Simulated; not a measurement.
# Th4Te4, r2SCAN: a self-consistent calculation at fixed positions

Program: an electronic-structure code (development build), plane waves with its own PAW datasets. The cell is strained, with displaced atoms. It was generated, and needn't be a real material.

## Input

Lengths are in Å, energies in eV and positions fractional. Keys for the starting density, mixing and convergence are left out.

```yaml
crystal:
  lattice:
    - [7.875719, -0.005068, 0.011594]
    - [-0.005068, 7.877476, -0.00223]
    - [0.005797, -0.001115, 3.939582]
  atoms:
    - { symbol: Th, position: [0.287831, 0.233132, 0.473721] }
    - { symbol: Th, position: [0.244827, 0.734387, 0.547513] }
    - { symbol: Th, position: [0.769049, 0.250879, 0.425025] }
    - { symbol: Th, position: [0.764819, 0.766151, 0.505384] }
    - { symbol: Te, position: [0.000737, 0.022493, 0.982273] }
    - { symbol: Te, position: [0.037381, 0.529613, 0.007787] }
    - { symbol: Te, position: [0.500787, 0.969852, 0.958917] }
    - { symbol: Te, position: [0.526081, 0.474761, 0.012541] }
kpoints:
  mp_grid: { grid: [3, 3, 5], shift: [0.0, 0.0, 0.0] }
magnetization:
  spin_polarized: false
scf:
  occupations: { method: methfessel_paxton, width: 0.287 }
  lower_state_search: "off"
hamiltonian:
  pseudopotentials: { kind: paw }
  xc: r2scan
basis:
  ecutwfc: 500
```

## Result

- Free energy: -80966.1805 eV per cell, -10120.7726 eV per atom (its zero depends on the PAW datasets)
- Energy extrapolated to zero smearing: -80966.1896 eV per cell
- Valence electrons: 112
- k-points at the start of the run: 23
- Spin: not polarised

Electrons near each atom are the smooth valence density's integral over a sphere (radii in Å: Th 1.40, Te 1.40). The spheres may overlap, only waves up to 11 Å⁻¹ are summed, and the values aren't ionic charges.

| Atom | Electrons |
|---|---|
| Th 1 | 8.48 |
| Th 2 | 8.55 |
| Th 3 | 8.51 |
| Th 4 | 8.49 |
| Te 5 | 14.24 |
| Te 6 | 14.28 |
| Te 7 | 14.25 |
| Te 8 | 14.23 |

Long-wave Fourier components of the smooth valence density, as its integral over the cell times exp(-iG·r), in electrons:

| h k l | d, Å | Re | Im |
|---|---|---|---|
| 0 1 0 | 7.878 | 1.07 | 1.05 |
| 1 0 0 | 7.876 | -0.11 | -0.84 |
| 1 -1 0 | 5.573 | -0.98 | -0.45 |
| 1 1 0 | 5.566 | 1.37 | 3.83 |
| 0 0 1 | 3.940 | 22.9 | 1.03 |
| 0 2 0 | 3.939 | 20.1 | -0.71 |
| 2 0 0 | 3.938 | 21.4 | -4.30 |
| 1 0 1 | 3.527 | 2.98 | -1.80 |
| 1 -2 0 | 3.525 | 4.54 | 13.0 |
| 0 1 -1 | 3.524 | 4.24 | -4.69 |
| 2 -1 0 | 3.524 | -2.03 | 8.34 |
| 0 1 1 | 3.523 | -6.10 | 5.40 |
| 1 2 0 | 3.521 | -4.67 | -14.7 |
| 2 1 0 | 3.521 | 4.50 | 8.48 |

This state isn't known to be the ground state.
